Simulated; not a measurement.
# MoO6CoSr2, a composed functional +U: a self-consistent calculation at fixed positions

Program: an electronic-structure code (development build), plane waves with its own PAW datasets. The cell is a slab in vacuum. It was generated, and needn't be a real material.

## Input

Lengths are in Å, energies in eV and positions fractional. Keys for the starting density, mixing and convergence are left out.

```yaml
crystal:
  lattice:
    - [5.697513, 0.0, 0.0]
    - [2.852154, -4.841586, 0.0]
    - [0.0, 0.0, 13.113925]
  atoms:
    - { symbol: Mo, position: [0.078948, 0.005698, 0.03732], spin: 2.0 }
    - { symbol: O, position: [0.513917, 0.580873, 0.291641] }
    - { symbol: O, position: [0.383853, 0.873347, 0.11591] }
    - { symbol: O, position: [0.870297, 0.878266, 0.121327] }
    - { symbol: O, position: [0.009722, 0.572459, 0.295815] }
    - { symbol: O, position: [0.858698, 0.417445, 0.12612] }
    - { symbol: O, position: [0.54399, 0.073626, 0.299392] }
    - { symbol: Co, position: [0.6801, 0.760806, 0.222603], spin: 3.0 }
    - { symbol: Sr, position: [0.383604, 0.396294, 0.130844] }
    - { symbol: Sr, position: [0.047762, 0.072533, 0.298464] }
kpoints:
  mp_grid: { grid: [4, 4, 1], shift: [0.5, 0.0, 0.0] }
magnetization:
  spin_polarized: true
scf:
  occupations: { method: fermi_dirac, width: 0.0497 }
hamiltonian:
  pseudopotentials: { kind: paw }
  xc: { exchange: r2scan, correlation: pbesol }
  hubbard: { projectors: atomic, sites: [{ species: Co, l: d, u_eff: 1.66 }] }
basis:
  ecutwfc: 500
```

## Result

- Free energy: -20649.9635 eV per cell, -2064.9963 eV per atom (its zero depends on the PAW datasets)
- Energy extrapolated to zero smearing: -20649.9555 eV per cell
- Valence electrons: 87
- k-points at the start of the run: 8
- Spin: collinear
- Total spin moment of the cell: about 5.0 μB

Electrons near each atom are the smooth valence density's integral over a sphere (radii in Å: Mo 1.40, O 0.95, Co 1.39, Sr 1.40). The spheres may overlap, only waves up to 11 Å⁻¹ are summed, and the values aren't ionic charges. The spin moments are the program's own, from other spheres that don't overlap.

| Atom | Electrons | Spin moment, μB |
|---|---|---|
| Mo 1 | 12.76 | 1.08 |
| O 2 | 5.53 | -0.24 |
| O 3 | 5.76 | 0.01 |
| O 4 | 5.67 | 0.09 |
| O 5 | 5.52 | -0.30 |
| O 6 | 5.56 | -0.05 |
| O 7 | 5.55 | 0.26 |
| Co 8 | 17.24 | 2.26 |
| Sr 9 | 7.99 | 0.01 |
| Sr 10 | 7.92 | 0.01 |

Eigenvalues of the Hubbard occupation matrices (spin up; spin down):

- Co 8 3d: 0.89 0.90 0.99 1.00 1.00; 0.31 0.33 0.43 0.56 0.99

Long-wave Fourier components of the smooth valence density, as the integral over the cell of the density times exp(-iG·r), in electrons:

| h k l | d, Å | Re | Im |
|---|---|---|---|
| 0 0 1 | 13.114 | 27.3 | -65.0 |
| 0 0 2 | 6.557 | -25.1 | -22.0 |
| 1 1 0 | 4.912 | -3.64 | -10.8 |
| 1 0 0 | 4.909 | 2.61 | 7.85 |
| 0 1 0 | 4.842 | 10.3 | 14.7 |
| 1 1 1 | 4.600 | -0.01 | 5.13 |
| 1 1 -1 | 4.600 | 12.8 | -15.7 |
| 1 0 1 | 4.598 | 17.8 | 1.82 |
| 1 0 -1 | 4.598 | -5.10 | -6.50 |
| 0 1 1 | 4.542 | 22.3 | 1.05 |
| 0 1 -1 | 4.542 | -5.69 | 5.61 |
| 0 0 3 | 4.371 | 2.42 | 3.96 |
| 1 1 2 | 3.931 | 16.0 | 1.06 |
| 1 1 -2 | 3.931 | 21.2 | 0.07 |

This state isn't known to be the ground state.
